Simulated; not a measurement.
# Mn2DySi2, PBE: a self-consistent calculation at fixed positions

Program: an electronic-structure code (development build), plane waves with its own PAW datasets. The cell is strained, with displaced atoms. It was generated, and needn't be a real material.

## Input

Lengths are in Å, energies in eV and positions fractional. Keys for the starting density, mixing and convergence are left out.

```yaml
crystal:
  lattice:
    - [0.014284, 3.838981, -0.005253]
    - [3.791961, 0.014284, -0.026992]
    - [1.939102, 1.933635, -5.148909]
  atoms:
    - { symbol: Mn, position: [0.761626, 0.292023, 0.547453] }
    - { symbol: Mn, position: [0.258811, 0.844105, 0.534679] }
    - { symbol: Dy, position: [0.097683, 0.021699, 0.965696] }
    - { symbol: Si, position: [0.502058, 0.401374, 0.175229] }
    - { symbol: Si, position: [0.62003, 0.744464, 0.738085] }
kpoints:
  mp_grid: { grid: [5, 5, 4], shift: [0.0, 0.5, 0.5] }
magnetization:
  spin_polarized: false
scf:
  occupations: { method: fermi_dirac }
  lower_state_search: "off"
hamiltonian:
  pseudopotentials: { kind: paw }
  xc: pbe
basis:
  ecutwfc: 420
```

## Result

- Free energy: -19670.1389 eV per cell, -3934.0278 eV per atom (its zero depends on the PAW datasets)
- Energy extrapolated to zero smearing: -19669.7359 eV per cell
- Valence electrons: 58
- k-points at the start of the run: 50
- Spin: not polarised

Electrons near each atom are the smooth valence density's integral over a sphere (radii in Å: Mn 1.40, Dy 1.40, Si 1.40). The spheres may overlap, only waves up to 11 Å⁻¹ are summed, and the values aren't ionic charges.

| Atom | Electrons |
|---|---|
| Mn 1 | 15.07 |
| Mn 2 | 15.08 |
| Dy 3 | 18.21 |
| Si 4 | 3.56 |
| Si 5 | 4.90 |

Long-wave Fourier components of the smooth valence density, as the integral over the cell of the density times exp(-iG·r), in electrons:

| h k l | d, Å | Re | Im |
|---|---|---|---|
| 0 0 1 | 5.132 | -8.04 | 10.6 |
| 1 0 1 | 3.599 | 10.3 | -5.06 |
| 1 0 0 | 3.592 | 8.87 | -7.04 |
| 0 1 1 | 3.573 | 8.76 | 3.57 |
| 0 1 0 | 3.541 | 16.1 | -2.74 |
| 1 1 1 | 2.708 | -2.77 | 6.39 |
| 1 -1 0 | 2.688 | -6.41 | -12.0 |
| 0 0 2 | 2.566 | 25.2 | -5.24 |
| 0 1 2 | 2.558 | 11.7 | 1.95 |
| 1 0 2 | 2.558 | 13.3 | -2.77 |
| 1 0 -1 | 2.551 | 8.27 | -8.19 |
| 0 1 -1 | 2.523 | 7.27 | -3.78 |
| 1 1 2 | 2.407 | 19.6 | -18.3 |
| 1 -1 -1 | 2.389 | 22.9 | 3.44 |

This state isn't known to be the ground state. Spin polarisation was switched off, and a magnetic state may lie much lower.
